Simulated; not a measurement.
# Li2Cu2Sb4, PBE: a self-consistent calculation at fixed positions

Program: an electronic-structure code (development build), plane waves with its own PAW datasets. The cell is a known structure type with other elements put in, at an estimated volume. It was generated, and needn't be a real material.

## Input

Lengths are in Å, energies in eV and positions fractional. Keys for the starting density, mixing and convergence are left out.

```yaml
crystal:
  lattice:
    - [1.83091361, 3.17123015, 0.0]
    - [-1.83091361, 3.17123015, 0.0]
    - [0.0, -4.22830621, 13.23660143]
  atoms:
    - { symbol: Li, position: [0.5, 0.5, 0.25], spin: 0.0 }
    - { symbol: Li, position: [0.5, 0.5, 0.75], spin: 0.0 }
    - { symbol: Cu, position: [0.0, 0.0, 0.0], spin: 1.0 }
    - { symbol: Cu, position: [0.0, 0.0, 0.5], spin: 1.0 }
    - { symbol: Sb, position: [0.2655, 0.2655, 0.39825], spin: 0.0 }
    - { symbol: Sb, position: [0.2655, 0.2655, 0.89825], spin: 0.0 }
    - { symbol: Sb, position: [0.7345, 0.7345, 0.10175], spin: 0.0 }
    - { symbol: Sb, position: [0.7345, 0.7345, 0.60175], spin: 0.0 }
kpoints:
  mp_grid: { grid: [6, 6, 2], shift: [0.5, 0.5, 0.0] }
magnetization:
  spin_polarized: true
scf:
  occupations: { method: fermi_dirac }
hamiltonian:
  pseudopotentials: { kind: paw }
  xc: pbe
basis:
  ecutwfc: 420
```

## Result

- Free energy: -39597.1187 eV per cell, -4949.6398 eV per atom (its zero depends on the PAW datasets)
- Energy extrapolated to zero smearing: -39597.0478 eV per cell
- Valence electrons: 104
- k-points at the start of the run: 24
- Spin: collinear, with every site's spin moment under 0.01 μB

Electrons near each atom are the smooth valence density's integral over a sphere (radii in Å: Li 1.40, Cu 1.40, Sb 1.40). The spheres may overlap, only waves up to 11 Å⁻¹ are summed, and the values aren't ionic charges.

| Atom | Electrons |
|---|---|
| Li 1 | 2.71 |
| Li 2 | 2.71 |
| Cu 3 | 19.15 |
| Cu 4 | 19.15 |
| Sb 5 | 13.24 |
| Sb 6 | 13.24 |
| Sb 7 | 13.24 |
| Sb 8 | 13.24 |

Long-wave Fourier components of the smooth valence density, as its integral over the cell times exp(-iG·r), in electrons:

| h k l | d, Å | Re | Im |
|---|---|---|---|
| 0 0 2 | 6.618 | 45.7 | 0.00 |
| 0 0 4 | 3.309 | 2.27 | 0.00 |
| 1 0 0 | 3.131 | 22.4 | 0.00 |
| 1 1 -2 | 3.131 | 22.4 | 0.00 |
| 0 1 0 | 3.131 | 22.4 | 0.00 |
| 1 0 -2 | 3.021 | -2.17 | 0.00 |
| 0 1 -2 | 3.021 | -2.17 | 0.00 |
| 1 1 0 | 3.021 | -2.10 | 0.00 |
| 1 0 2 | 2.672 | 60.4 | 0.00 |
| 0 1 2 | 2.672 | 60.4 | 0.00 |
| 1 1 -4 | 2.672 | 60.3 | 0.00 |
| 1 0 -4 | 2.478 | 9.12 | 0.00 |
| 0 1 -4 | 2.478 | 9.12 | 0.00 |
| 1 1 2 | 2.478 | 9.14 | 0.00 |

This state isn't known to be the ground state.
